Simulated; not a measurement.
# P8U4, PBE +U: a self-consistent calculation at fixed positions

Program: an electronic-structure code (development build), plane waves with its own PAW datasets. The cell matches entry 9008338 of the Crystallography Open Database, at 1.050 times its volume per atom.

## Input

Lengths are in Å, energies in eV and positions fractional. Keys for the starting density, mixing and convergence are left out.

```yaml
crystal:
  lattice:
    - [3.87216685, 3.87216685, 0.0]
    - [0.0, 3.87216685, 7.89068331]
    - [3.87216685, 0.0, 7.89068331]
  atoms:
    - { symbol: P, position: [0.0, 0.0, 0.0], spin: 0.0 }
    - { symbol: P, position: [0.5, 0.5, 0.5], spin: 0.0 }
    - { symbol: P, position: [0.0, 0.5, 0.5], spin: 0.0 }
    - { symbol: P, position: [0.5, 0.0, 0.0], spin: 0.0 }
    - { symbol: P, position: [0.4325, 0.5675, 0.0675], spin: 0.0 }
    - { symbol: P, position: [0.9325, 0.0675, 0.5675], spin: 0.0 }
    - { symbol: P, position: [0.0675, 0.4325, 0.9325], spin: 0.0 }
    - { symbol: P, position: [0.5675, 0.9325, 0.4325], spin: 0.0 }
    - { symbol: U, position: [0.11, 0.89, 0.39], spin: 2.0 }
    - { symbol: U, position: [0.61, 0.39, 0.89], spin: 2.0 }
    - { symbol: U, position: [0.39, 0.11, 0.61], spin: 2.0 }
    - { symbol: U, position: [0.89, 0.61, 0.11], spin: 2.0 }
kpoints:
  mp_grid: { grid: [4, 4, 4], shift: [0.0, 0.5, 0.5] }
magnetization:
  spin_polarized: true
scf:
  occupations: { method: fermi_dirac }
hamiltonian:
  pseudopotentials: { kind: paw }
  xc: pbe
  hubbard:
    projectors: all-electron-ortho-atomic
    sites: [{ species: U, l: f, u: 3.23, j: 0.77 }]
basis:
  ecutwfc: 420
```

## Result

- Free energy: -62411.9267 eV per cell, -5200.9939 eV per atom (its zero depends on the PAW datasets)
- Energy extrapolated to zero smearing: -62411.8175 eV per cell
- Valence electrons: 96
- k-points at the start of the run: 32 (the crystal's symmetry wasn't imposed)
- Spin: collinear
- Total spin moment of the cell: about 7.8 μB

Electrons near each atom are the smooth valence density's integral over a sphere (radii in Å: P 1.39, U 1.40). The spheres may overlap, only waves up to 11 Å⁻¹ are summed, and the values aren't ionic charges. The spin moments are the program's own, from other spheres that don't overlap.

| Atom | Electrons | Spin moment, μB |
|---|---|---|
| P 1 | 4.44 | -0.08 |
| P 2 | 4.44 | -0.08 |
| P 3 | 4.44 | -0.08 |
| P 4 | 4.44 | -0.08 |
| P 5 | 4.67 | -0.19 |
| P 6 | 4.67 | -0.19 |
| P 7 | 4.67 | -0.19 |
| P 8 | 4.67 | -0.19 |
| U 9 | 10.97 | 2.04 |
| U 10 | 10.97 | 2.04 |
| U 11 | 10.97 | 2.04 |
| U 12 | 10.97 | 2.04 |

Long-wave Fourier components of the smooth valence density, as the integral over the cell of the density times exp(-iG·r), in electrons:

| h k l | d, Å | Re | Im |
|---|---|---|---|
| 0 1 1 | 7.891 | -3.30 | 0.00 |
| 0 2 2 | 3.945 | -19.9 | 0.00 |
| 1 0 1 | 3.872 | 0.00 | 0.03 |
| 1 1 0 | 3.872 | 0.00 | 0.03 |
| 1 0 -1 | 3.476 | 0.00 | 19.5 |
| 1 1 2 | 3.476 | 0.00 | 19.5 |
| 1 -1 0 | 3.476 | 0.00 | -19.5 |
| 1 2 1 | 3.476 | 0.00 | -19.5 |
| 1 2 3 | 2.764 | 0.00 | -0.98 |
| 1 3 2 | 2.764 | 0.00 | 1.01 |
| 1 -2 -1 | 2.764 | 0.00 | 1.01 |
| 1 -1 -2 | 2.764 | 0.00 | -0.98 |
| 0 1 -1 | 2.738 | -18.7 | 0.00 |
| 2 1 1 | 2.738 | -18.6 | 0.00 |

This state isn't known to be the ground state. An open f shell has many self-consistent states, and a run often ends in a higher one.
